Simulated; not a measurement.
# Er4B8, PBE: a self-consistent calculation at fixed positions

Program: an electronic-structure code (development build), plane waves with its own PAW datasets. The cell is strained, with displaced atoms. It was generated, and needn't be a real material.

## Input

Lengths are in Å, energies in eV and positions fractional. Keys for the starting density, mixing and convergence are left out.

```yaml
crystal:
  lattice:
    - [3.335037, 5.774844, 0.053418]
    - [-3.230558, 5.714523, 0.01003]
    - [0.025067, 0.021163, 3.84991]
  atoms:
    - { symbol: Er, position: [0.006983, 0.990204, 0.02448] }
    - { symbol: Er, position: [0.984368, 0.506389, 0.986286] }
    - { symbol: Er, position: [0.500231, 0.009277, 0.028357] }
    - { symbol: Er, position: [0.519021, 0.485177, 0.001226] }
    - { symbol: B, position: [0.17534, 0.158364, 0.504999] }
    - { symbol: B, position: [0.154574, 0.671808, 0.495171] }
    - { symbol: B, position: [0.657404, 0.178521, 0.505276] }
    - { symbol: B, position: [0.684125, 0.648086, 0.5036] }
    - { symbol: B, position: [0.337156, 0.322973, 0.535922] }
    - { symbol: B, position: [0.340061, 0.821526, 0.52532] }
    - { symbol: B, position: [0.855766, 0.301513, 0.492729] }
    - { symbol: B, position: [0.845655, 0.836115, 0.506309] }
kpoints:
  mp_grid: { grid: [3, 3, 5], shift: [0.5, 0.0, 0.0] }
magnetization:
  spin_polarized: false
scf:
  occupations: { method: fermi_dirac }
  lower_state_search: "off"
hamiltonian:
  pseudopotentials: { kind: paw }
  xc: pbe
basis:
  ecutwfc: 420
```

## Result

- Free energy: -49596.0902 eV per cell, -4133.0075 eV per atom (its zero depends on the PAW datasets)
- Energy extrapolated to zero smearing: -49595.1032 eV per cell
- Valence electrons: 112
- k-points at the start of the run: 23
- Spin: not polarised

Electrons near each atom are the smooth valence density's integral over a sphere (radii in Å: Er 1.40, B 1.15). The spheres may overlap, only waves up to 11 Å⁻¹ are summed, and the values aren't ionic charges.

| Atom | Electrons |
|---|---|
| Er 1 | 20.24 |
| Er 2 | 20.22 |
| Er 3 | 20.20 |
| Er 4 | 20.21 |
| B 5 | 2.96 |
| B 6 | 2.93 |
| B 7 | 2.98 |
| B 8 | 2.82 |
| B 9 | 2.92 |
| B 10 | 2.84 |
| B 11 | 2.97 |
| B 12 | 2.95 |

Long-wave Fourier components of the smooth valence density, as its integral over the cell times exp(-iG·r), in electrons:

| h k l | d, Å | Re | Im |
|---|---|---|---|
| 1 0 0 | 5.745 | 0.51 | 3.25 |
| 1 1 0 | 5.744 | 0.33 | 0.06 |
| 0 1 0 | 5.655 | 0.28 | -1.30 |
| 0 0 1 | 3.849 | 51.1 | -3.39 |
| 2 1 0 | 3.334 | 0.33 | -1.26 |
| 1 -1 0 | 3.282 | -0.18 | -8.33 |
| 1 2 0 | 3.282 | 0.12 | 2.35 |
| 1 0 1 | 3.223 | -0.07 | 4.11 |
| 1 1 1 | 3.214 | 0.12 | -1.48 |
| 0 1 -1 | 3.191 | -0.51 | 5.62 |
| 1 1 -1 | 3.182 | -0.16 | 0.98 |
| 0 1 1 | 3.174 | -0.51 | -6.66 |
| 1 0 -1 | 3.173 | -0.56 | 1.27 |
| 2 0 0 | 2.872 | 51.1 | -1.45 |

This state isn't known to be the ground state.
